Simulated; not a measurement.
# F6KVRb2, r2SCAN: a self-consistent calculation at fixed positions

Program: an electronic-structure code (development build), plane waves with its own PAW datasets. The cell is a known structure type with other elements put in, at an estimated volume. It was generated, and needn't be a real material.

## Input

Lengths are in Å, energies in eV and positions fractional. Keys for the starting density, mixing and convergence are left out.

```yaml
crystal:
  lattice:
    - [0.0, 4.530139, 4.530139]
    - [4.530139, 0.0, 4.530139]
    - [4.530139, 4.530139, 0.0]
  atoms:
    - { symbol: F, position: [0.785, 0.215, 0.215] }
    - { symbol: F, position: [0.215, 0.785, 0.215] }
    - { symbol: F, position: [0.215, 0.785, 0.785] }
    - { symbol: F, position: [0.785, 0.215, 0.785] }
    - { symbol: F, position: [0.215, 0.215, 0.785] }
    - { symbol: F, position: [0.785, 0.785, 0.215] }
    - { symbol: K, position: [0.5, 0.5, 0.5] }
    - { symbol: V, position: [0.0, 0.0, 0.0] }
    - { symbol: Rb, position: [0.25, 0.25, 0.25] }
    - { symbol: Rb, position: [0.75, 0.75, 0.75] }
kpoints:
  mp_grid: { grid: [4, 4, 4], shift: [0.0, 0.0, 0.0] }
magnetization:
  spin_polarized: false
scf:
  occupations: { method: fermi_dirac, width: 0.1469 }
  lower_state_search: "off"
hamiltonian:
  pseudopotentials: { kind: paw }
  xc: r2scan
basis:
  ecutwfc: 500
```

## Result

- Free energy: -15887.2516 eV per cell, -1588.7252 eV per atom (its zero depends on the PAW datasets)
- Energy extrapolated to zero smearing: -15886.9723 eV per cell
- Valence electrons: 82
- k-points at the start of the run: 8
- Spin: not polarised

Electrons near each atom are the smooth valence density's integral over a sphere (radii in Å: F 0.96, K 1.40, V 1.40, Rb 1.40). The spheres may overlap, only waves up to 11 Å⁻¹ are summed, and the values aren't ionic charges.

| Atom | Electrons |
|---|---|
| F 1 | 6.74 |
| F 2 | 6.74 |
| F 3 | 6.74 |
| F 4 | 6.74 |
| F 5 | 6.74 |
| F 6 | 6.74 |
| K 7 | 7.88 |
| V 8 | 12.89 |
| Rb 9 | 7.43 |
| Rb 10 | 7.43 |

Long-wave Fourier components of the smooth valence density, as its integral over the cell times exp(-iG·r), in electrons:

| h k l | d, Å | Re | Im |
|---|---|---|---|
| 0 1 0 | 5.231 | 12.2 | 0.00 |
| 1 0 0 | 5.231 | 12.2 | 0.00 |
| 0 0 1 | 5.231 | 12.2 | 0.00 |
| 1 1 1 | 5.231 | 12.2 | 0.00 |
| 0 1 1 | 4.530 | 18.8 | 0.00 |
| 1 0 1 | 4.530 | 18.8 | 0.00 |
| 1 1 0 | 4.530 | 18.8 | 0.00 |
| 1 2 1 | 3.203 | 13.6 | 0.00 |
| 2 1 1 | 3.203 | 13.6 | 0.00 |
| 0 1 -1 | 3.203 | 13.6 | 0.00 |
| 1 0 -1 | 3.203 | 13.6 | 0.00 |
| 1 -1 0 | 3.203 | 13.6 | 0.00 |
| 1 1 2 | 3.203 | 13.6 | 0.00 |
| 1 2 0 | 2.732 | 1.17 | 0.00 |

This state isn't known to be the ground state.
